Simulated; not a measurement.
# V2F4, PBE: a self-consistent calculation at fixed positions

Program: an electronic-structure code (development build), plane waves with its own PAW datasets. The cell is a known structure type with other elements put in, at an estimated volume. It was generated, and needn't be a real material.

## Input

Lengths are in Å, energies in eV and positions fractional. Keys for the starting density, mixing and convergence are left out.

```yaml
crystal:
  lattice:
    - [5.02057271, 0.0, 0.0]
    - [0.0, 5.02057271, 0.0]
    - [0.0, 0.0, 3.30028189]
  atoms:
    - { symbol: V, position: [0.0, 0.0, 0.0], spin: 3.0 }
    - { symbol: V, position: [0.5, 0.5, 0.5], spin: 3.0 }
    - { symbol: F, position: [0.304, 0.304, 0.0] }
    - { symbol: F, position: [0.696, 0.696, 0.0] }
    - { symbol: F, position: [0.804, 0.196, 0.5] }
    - { symbol: F, position: [0.196, 0.804, 0.5] }
kpoints:
  mp_grid: { grid: [4, 4, 5], shift: [0.5, 0.5, 0.0] }
magnetization:
  spin_polarized: true
scf:
  occupations: { method: fermi_dirac, width: 0.0107 }
hamiltonian:
  pseudopotentials: { kind: paw }
  xc: pbe
basis:
  ecutwfc: 420
```

## Result

- Free energy: -9061.7197 eV per cell, -1510.2866 eV per atom (its zero depends on the PAW datasets)
- Energy extrapolated to zero smearing: -9061.7197 eV per cell
- Valence electrons: 54
- k-points at the start of the run: 9
- Spin: collinear
- Total spin moment of the cell: about 6.0 μB

Electrons near each atom are the smooth valence density's integral over a sphere (radii in Å: V 1.40, F 0.96). The spheres may overlap, only waves up to 11 Å⁻¹ are summed, and the values aren't ionic charges. The spin moments are the program's own, from other spheres that don't overlap.

| Atom | Electrons | Spin moment, μB |
|---|---|---|
| V 1 | 11.95 | 2.32 |
| V 2 | 11.95 | 2.32 |
| F 3 | 6.71 | 0.02 |
| F 4 | 6.71 | 0.02 |
| F 5 | 6.71 | 0.02 |
| F 6 | 6.71 | 0.02 |

Long-wave Fourier components of the smooth valence density, as its integral over the cell times exp(-iG·r), in electrons:

| h k l | d, Å | Re | Im |
|---|---|---|---|
| 1 1 0 | 3.550 | 21.0 | 0.00 |
| 1 -1 0 | 3.550 | 21.0 | 0.00 |
| 0 1 1 | 2.758 | 8.84 | 0.00 |
| 0 1 -1 | 2.758 | 8.84 | 0.00 |
| 1 0 1 | 2.758 | 8.84 | 0.00 |
| 1 0 -1 | 2.758 | 8.84 | 0.00 |
| 0 2 0 | 2.510 | -0.51 | 0.00 |
| 2 0 0 | 2.510 | -0.51 | 0.00 |
| 1 1 1 | 2.417 | -16.9 | 0.00 |
| 1 1 -1 | 2.417 | -16.9 | 0.00 |
| 1 -1 1 | 2.417 | 16.9 | 0.00 |
| 1 -1 -1 | 2.417 | 16.9 | 0.00 |
| 1 2 0 | 2.245 | 10.6 | 0.00 |
| 1 -2 0 | 2.245 | -10.6 | 0.00 |

This state isn't known to be the ground state.
